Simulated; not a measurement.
# GeCsI3, r2SCAN: a self-consistent calculation at fixed positions

Program: an electronic-structure code (development build), plane waves with its own PAW datasets. The cell is a known structure type with other elements put in, at an estimated volume, with no exact symmetry. It was generated, and needn't be a real material.

## Input

Lengths are in Å, energies in eV and positions fractional. Keys for the starting density, mixing and convergence are left out.

```yaml
crystal:
  lattice:
    - [6.08046592, 0.11528826, 0.04430779]
    - [0.11528826, 6.25149482, -0.04991891]
    - [0.04430779, -0.04991891, 6.11415549]
  atoms:
    - { symbol: Ge, position: [0.057154, 0.979082, 0.012289] }
    - { symbol: Cs, position: [0.496334, 0.529847, 0.482506] }
    - { symbol: I, position: [0.505372, 0.017372, 0.003245] }
    - { symbol: I, position: [0.000689, 0.587798, 0.025996] }
    - { symbol: I, position: [0.100503, 0.977964, 0.482945] }
kpoints:
  mp_grid: { grid: [3, 3, 3], shift: [0.0, 0.0, 0.5] }
magnetization:
  spin_polarized: false
scf:
  occupations: { method: gaussian, width: 0.2122 }
  lower_state_search: "off"
hamiltonian:
  pseudopotentials: { kind: paw }
  xc: r2scan
basis:
  ecutwfc: 500
```

## Result

- Free energy: -32577.0771 eV per cell, -6515.4154 eV per atom (its zero depends on the PAW datasets)
- Energy extrapolated to zero smearing: -32577.0771 eV per cell
- Valence electrons: 74
- k-points at the start of the run: 14
- Spin: not polarised

Electrons near each atom are the smooth valence density's integral over a sphere (radii in Å: Ge 1.40, Cs 1.40, I 1.40). The spheres may overlap, only waves up to 11 Å⁻¹ are summed, and the values aren't ionic charges.

| Atom | Electrons |
|---|---|
| Ge 1 | 12.66 |
| Cs 2 | 6.67 |
| I 3 | 15.10 |
| I 4 | 15.18 |
| I 5 | 15.12 |

Long-wave Fourier components of the smooth valence density, as its integral over the cell times exp(-iG·r), in electrons:

| h k l | d, Å | Re | Im |
|---|---|---|---|
| 0 1 0 | 6.247 | 22.8 | 11.1 |
| 0 0 1 | 6.113 | 20.5 | -5.96 |
| 1 0 0 | 6.077 | 17.0 | -12.8 |
| 1 1 0 | 4.440 | 3.54 | -0.82 |
| 0 1 -1 | 4.406 | 3.76 | 4.18 |
| 1 0 1 | 4.342 | 3.75 | 1.00 |
| 0 1 1 | 4.334 | 6.73 | 3.86 |
| 1 0 -1 | 4.278 | 6.01 | 7.36 |
| 1 -1 0 | 4.277 | 0.18 | -20.8 |
| 1 1 -1 | 3.594 | -25.4 | 12.0 |
| 1 1 1 | 3.591 | -25.0 | 11.0 |
| 1 -1 1 | 3.541 | -26.2 | -4.66 |
| 1 -1 -1 | 3.469 | -21.5 | -4.23 |
| 0 2 0 | 3.124 | 37.4 | -7.55 |

This state isn't known to be the ground state.
